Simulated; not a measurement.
# Ga8RuMg2, a composed functional: a self-consistent calculation at fixed positions

Program: an electronic-structure code (development build), plane waves with its own PAW datasets. The cell is a known structure type with other elements put in, at an estimated volume. It was generated, and needn't be a real material.

## Input

Lengths are in Å, energies in eV and positions fractional. Keys for the starting density, mixing and convergence are left out.

```yaml
crystal:
  lattice:
    - [4.15839619, 0.0, 0.0]
    - [0.0, 4.15839619, 0.0]
    - [0.0, 0.0, 10.71250195]
  atoms:
    - { symbol: Ga, position: [0.0, 0.5, 0.882] }
    - { symbol: Ga, position: [0.5, 0.0, 0.882] }
    - { symbol: Ga, position: [0.0, 0.5, 0.118] }
    - { symbol: Ga, position: [0.5, 0.0, 0.118] }
    - { symbol: Ga, position: [0.0, 0.5, 0.5] }
    - { symbol: Ga, position: [0.5, 0.0, 0.5] }
    - { symbol: Ru, position: [0.0, 0.0, 0.0] }
    - { symbol: Mg, position: [0.0, 0.0, 0.6921] }
    - { symbol: Mg, position: [0.0, 0.0, 0.3079] }
    - { symbol: Ga, position: [0.5, 0.5, 0.704] }
    - { symbol: Ga, position: [0.5, 0.5, 0.296] }
kpoints:
  mp_grid: { grid: [4, 4, 2], shift: [0.0, 0.0, 0.0] }
magnetization:
  spin_polarized: false
scf:
  occupations: { method: fermi_dirac }
  lower_state_search: "off"
hamiltonian:
  pseudopotentials: { kind: paw }
  xc: { exchange: { pbe: 0.1, slater: 0.9 }, correlation: pbe }
basis:
  ecutwfc: 420
```

## Result

- Free energy: -38982.6961 eV per cell, -3543.8815 eV per atom (its zero depends on the PAW datasets)
- Energy extrapolated to zero smearing: -38982.5948 eV per cell
- Valence electrons: 140
- k-points at the start of the run: 12
- Spin: not polarised

Electrons near each atom are the smooth valence density's integral over a sphere (radii in Å: Ga 1.40, Ru 1.40, Mg 1.40). The spheres may overlap, only waves up to 11 Å⁻¹ are summed, and the values aren't ionic charges.

| Atom | Electrons |
|---|---|
| Ga 1 | 12.33 |
| Ga 2 | 12.33 |
| Ga 3 | 12.33 |
| Ga 4 | 12.33 |
| Ga 5 | 11.89 |
| Ga 6 | 11.89 |
| Ru 7 | 15.80 |
| Mg 8 | 8.95 |
| Mg 9 | 8.95 |
| Ga 10 | 11.99 |
| Ga 11 | 11.99 |

Long-wave Fourier components of the smooth valence density, as its integral over the cell times exp(-iG·r), in electrons:

| h k l | d, Å | Re | Im |
|---|---|---|---|
| 0 0 1 | 10.713 | 13.3 | 0.00 |
| 0 0 2 | 5.356 | 8.35 | 0.00 |
| 0 1 0 | 4.158 | 7.28 | 0.00 |
| 1 0 0 | 4.158 | 7.28 | 0.00 |
| 0 1 1 | 3.877 | 12.0 | 0.00 |
| 0 1 -1 | 3.877 | 12.0 | 0.00 |
| 1 0 1 | 3.877 | 12.0 | 0.00 |
| 1 0 -1 | 3.877 | 12.0 | 0.00 |
| 0 0 3 | 3.571 | -4.06 | 0.00 |
| 0 1 2 | 3.285 | 15.4 | 0.00 |
| 0 1 -2 | 3.285 | 15.4 | 0.00 |
| 1 0 2 | 3.285 | 15.4 | 0.00 |
| 1 0 -2 | 3.285 | 15.4 | 0.00 |
| 1 1 0 | 2.940 | -12.4 | 0.00 |

This state isn't known to be the ground state.
